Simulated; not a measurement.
# Pt3Ce3Mg3, PBE: a self-consistent calculation at fixed positions

Program: an electronic-structure code (development build), plane waves with its own PAW datasets. The cell is a slab in vacuum. It was generated, and needn't be a real material.

## Input

Lengths are in Å, energies in eV and positions fractional. Keys for the starting density, mixing and convergence are left out.

```yaml
crystal:
  lattice:
    - [13.395127, 0.0, 0.0]
    - [-0.077019, 4.251296, 0.0]
    - [0.0, 0.0, 13.400139]
  atoms:
    - { symbol: Pt, position: [0.947282, 0.0245, 0.036924] }
    - { symbol: Ce, position: [0.747214, 0.029968, 0.155944] }
    - { symbol: Ce, position: [0.442337, 0.999167, 0.075684] }
    - { symbol: Ce, position: [0.160218, 0.038952, 0.149499] }
    - { symbol: Mg, position: [0.559608, 0.529658, 0.245812] }
    - { symbol: Mg, position: [0.940953, 0.50942, 0.174968] }
    - { symbol: Mg, position: [0.323181, 0.511941, 0.253768] }
    - { symbol: Pt, position: [0.277793, 0.52235, 0.034823] }
    - { symbol: Pt, position: [0.601977, 0.533138, 0.032693] }
kpoints:
  mp_grid: { grid: [2, 4, 1], shift: [0.5, 0.0, 0.0] }
magnetization:
  spin_polarized: false
scf:
  occupations: { method: fermi_dirac }
  lower_state_search: "off"
hamiltonian:
  pseudopotentials: { kind: paw }
  xc: pbe
basis:
  ecutwfc: 420
```

## Result

- Free energy: -63064.5149 eV per cell, -7007.1683 eV per atom (its zero depends on the PAW datasets)
- Energy extrapolated to zero smearing: -63063.9562 eV per cell
- Valence electrons: 120
- k-points at the start of the run: 4
- Spin: not polarised

Electrons near each atom are the smooth valence density's integral over a sphere (radii in Å: Pt 1.40, Ce 1.40, Mg 1.40). The spheres may overlap, only waves up to 11 Å⁻¹ are summed, and the values aren't ionic charges.

| Atom | Electrons |
|---|---|
| Pt 1 | 16.76 |
| Ce 2 | 9.21 |
| Ce 3 | 9.25 |
| Ce 4 | 9.24 |
| Mg 5 | 8.81 |
| Mg 6 | 8.86 |
| Mg 7 | 8.81 |
| Pt 8 | 16.84 |
| Pt 9 | 16.80 |

Long-wave Fourier components of the smooth valence density, as the integral over the cell of the density times exp(-iG·r), in electrons:

| h k l | d, Å | Re | Im |
|---|---|---|---|
| 0 0 1 | 13.400 | 78.9 | -63.2 |
| 1 0 0 | 13.393 | -9.50 | -4.96 |
| 1 0 1 | 9.473 | -4.73 | 3.17 |
| 1 0 -1 | 9.473 | 0.15 | -6.96 |
| 0 0 2 | 6.700 | 19.5 | -54.0 |
| 2 0 0 | 6.697 | 3.58 | 4.56 |
| 1 0 2 | 5.992 | 1.44 | -5.32 |
| 1 0 -2 | 5.992 | -0.66 | 3.41 |
| 2 0 1 | 5.990 | 6.70 | 2.61 |
| 2 0 -1 | 5.990 | 1.36 | 2.72 |
| 2 0 2 | 4.736 | 6.30 | -0.37 |
| 2 0 -2 | 4.736 | 2.51 | 1.66 |
| 0 0 3 | 4.467 | 11.8 | -19.9 |
| 3 0 0 | 4.464 | 17.6 | 39.5 |

This state isn't known to be the ground state. Spin polarisation was switched off, and a magnetic state may lie much lower.
